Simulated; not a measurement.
# S2NaCrPdMn3N, r2SCAN: a self-consistent calculation at fixed positions

Program: an electronic-structure code (development build), plane waves with its own PAW datasets. The cell is a stack of two films. It was generated, and needn't be a real material.

## Input

Lengths are in Å, energies in eV and positions fractional. Keys for the starting density, mixing and convergence are left out.

```yaml
crystal:
  lattice:
    - [3.685736, 0.099479, -0.002989]
    - [-1.026167, -6.393102, -0.063673]
    - [-0.00515, 0.067925, 6.59586]
  atoms:
    - { symbol: S, position: [0.977362, 0.388073, 0.068552] }
    - { symbol: S, position: [0.179538, 0.841993, 0.303685] }
    - { symbol: Na, position: [0.806167, 0.161783, 0.406474] }
    - { symbol: Cr, position: [0.543625, 0.626893, 0.203674], spin: 3.0 }
    - { symbol: Pd, position: [0.086213, 0.974615, 0.637432], spin: 1.0 }
    - { symbol: Mn, position: [0.562471, 0.200848, 0.858793], spin: 4.5 }
    - { symbol: Mn, position: [0.4758, 0.700463, 0.866728], spin: 4.5 }
    - { symbol: Mn, position: [0.046091, 0.483874, 0.662502], spin: 4.5 }
    - { symbol: "N", position: [0.548072, 0.498652, 0.6547] }
kpoints:
  mp_grid: { grid: [5, 3, 3], shift: [0.5, 0.0, 0.5] }
magnetization:
  spin_polarized: true
scf:
  occupations: { method: fermi_dirac }
hamiltonian:
  pseudopotentials: { kind: paw }
  xc: r2scan
basis:
  ecutwfc: 500
```

## Result

- Free energy: -25767.0281 eV per cell, -2863.0031 eV per atom (its zero depends on the PAW datasets)
- Energy extrapolated to zero smearing: -25767.0001 eV per cell
- Valence electrons: 103
- k-points at the start of the run: 23
- Spin: collinear
- Total spin moment of the cell: about 1.0 μB

Electrons near each atom are the smooth valence density's integral over a sphere (radii in Å: S 1.32, Na 1.40, Cr 1.40, Pd 1.40, Mn 1.40, N 1.02). The spheres may overlap, only waves up to 11 Å⁻¹ are summed, and the values aren't ionic charges. The spin moments are the program's own, from other spheres that don't overlap.

| Atom | Electrons | Spin moment, μB |
|---|---|---|
| S 1 | 5.51 | 0.02 |
| S 2 | 5.50 | 0.04 |
| Na 3 | 8.57 | 0.00 |
| Cr 4 | 13.34 | -2.89 |
| Pd 5 | 17.36 | 0.15 |
| Mn 6 | 14.16 | 3.87 |
| Mn 7 | 14.46 | 3.33 |
| Mn 8 | 15.02 | -3.13 |
| N 9 | 5.04 | -0.01 |

Long-wave Fourier components of the smooth valence density, as its integral over the cell times exp(-iG·r), in electrons:

| h k l | d, Å | Re | Im |
|---|---|---|---|
| 0 0 1 | 6.595 | -2.92 | 25.1 |
| 0 1 0 | 6.362 | -7.59 | 4.21 |
| 0 1 -1 | 4.626 | -16.4 | 2.02 |
| 0 1 1 | 4.533 | -3.83 | 5.39 |
| 1 0 0 | 3.623 | -5.87 | 0.54 |
| 1 -1 0 | 3.434 | -2.16 | 6.87 |
| 0 0 2 | 3.297 | -17.8 | -3.73 |
| 1 0 -1 | 3.182 | -34.1 | -0.30 |
| 0 2 0 | 3.181 | 4.39 | -16.7 |
| 1 0 1 | 3.169 | -17.5 | 6.85 |
| 1 -1 1 | 3.053 | 6.01 | -1.31 |
| 1 -1 -1 | 3.038 | -9.35 | 10.2 |
| 0 1 -2 | 2.952 | 1.13 | -19.3 |
| 1 1 0 | 2.924 | 21.2 | -11.5 |

This state isn't known to be the ground state.
